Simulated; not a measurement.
# NpO2, PBEsol +U: a self-consistent calculation at fixed positions

Program: an electronic-structure code (development build), plane waves with its own PAW datasets. The cell is a known structure type with other elements put in, at an estimated volume. It was generated, and needn't be a real material.

## Input

Lengths are in Å, energies in eV and positions fractional. Keys for the starting density, mixing and convergence are left out.

```yaml
crystal:
  lattice:
    - [0.0, 2.72137278, 2.72137278]
    - [2.72137278, 0.0, 2.72137278]
    - [2.72137278, 2.72137278, 0.0]
  symmetry: { detect: false, time_reversal: true }
  atoms:
    - { symbol: Np, position: [0.0, 0.0, 0.0], spin: 3.0 }
    - { symbol: O, position: [0.25, 0.25, 0.25] }
    - { symbol: O, position: [0.75, 0.75, 0.75] }
kpoints:
  mp_grid: { grid: [6, 6, 6], shift: [0.0, 0.0, 0.0] }
magnetization:
  spin_polarized: true
scf:
  occupations: { method: fermi_dirac }
hamiltonian:
  pseudopotentials: { kind: paw }
  xc: pbesol
  hubbard:
    projectors: all-electron-ortho-atomic
    sites: [{ species: Np, l: f, u_eff: 4.61 }]
basis:
  ecutwfc: 420
```

## Result

- Free energy: -15500.4213 eV per cell, -5166.8071 eV per atom (its zero depends on the PAW datasets)
- Energy extrapolated to zero smearing: -15500.4213 eV per cell
- Valence electrons: 27
- k-points at the start of the run: 112
- Spin: collinear
- Total spin moment of the cell: about 3.0 μB

Electrons near each atom are the smooth valence density's integral over a sphere (radii in Å: Np 1.40, O 0.95). The spheres may overlap, only waves up to 11 Å⁻¹ are summed, and the values aren't ionic charges. The spin moments are the program's own, from other spheres that don't overlap.

| Atom | Electrons | Spin moment, μB |
|---|---|---|
| Np 1 | 12.03 | 2.70 |
| O 2 | 5.73 | -0.03 |
| O 3 | 5.73 | -0.03 |

Eigenvalues of the Hubbard occupation matrices (spin up; spin down):

- Np 1 5f: 0.06 0.06 0.06 0.14 1.00 1.00 1.00; 0.03 0.03 0.03 0.04 0.04 0.04 0.11

Long-wave Fourier components of the smooth valence density, as the integral over the cell of the density times exp(-iG·r), in electrons:

| h k l | d, Å | Re | Im |
|---|---|---|---|
| 0 0 1 | 3.142 | 6.92 | 0.00 |
| 0 1 0 | 3.142 | 6.92 | 0.00 |
| 1 0 0 | 3.142 | 6.92 | 0.00 |
| 1 1 1 | 3.142 | 6.92 | 0.00 |
| 0 1 1 | 2.721 | -2.93 | 0.00 |
| 1 0 1 | 2.721 | -2.93 | 0.00 |
| 1 1 0 | 2.721 | -2.93 | 0.00 |
| 0 1 -1 | 1.924 | 8.26 | 0.00 |
| 1 0 -1 | 1.924 | 8.26 | 0.00 |
| 1 1 2 | 1.924 | 8.26 | 0.00 |
| 1 -1 0 | 1.924 | 8.26 | 0.00 |
| 1 2 1 | 1.924 | 8.26 | 0.00 |
| 2 1 1 | 1.924 | 8.26 | 0.00 |
| 0 1 2 | 1.641 | 1.36 | 0.00 |

This state isn't known to be the ground state. An open f shell has many self-consistent states, and a run often ends in a higher one.
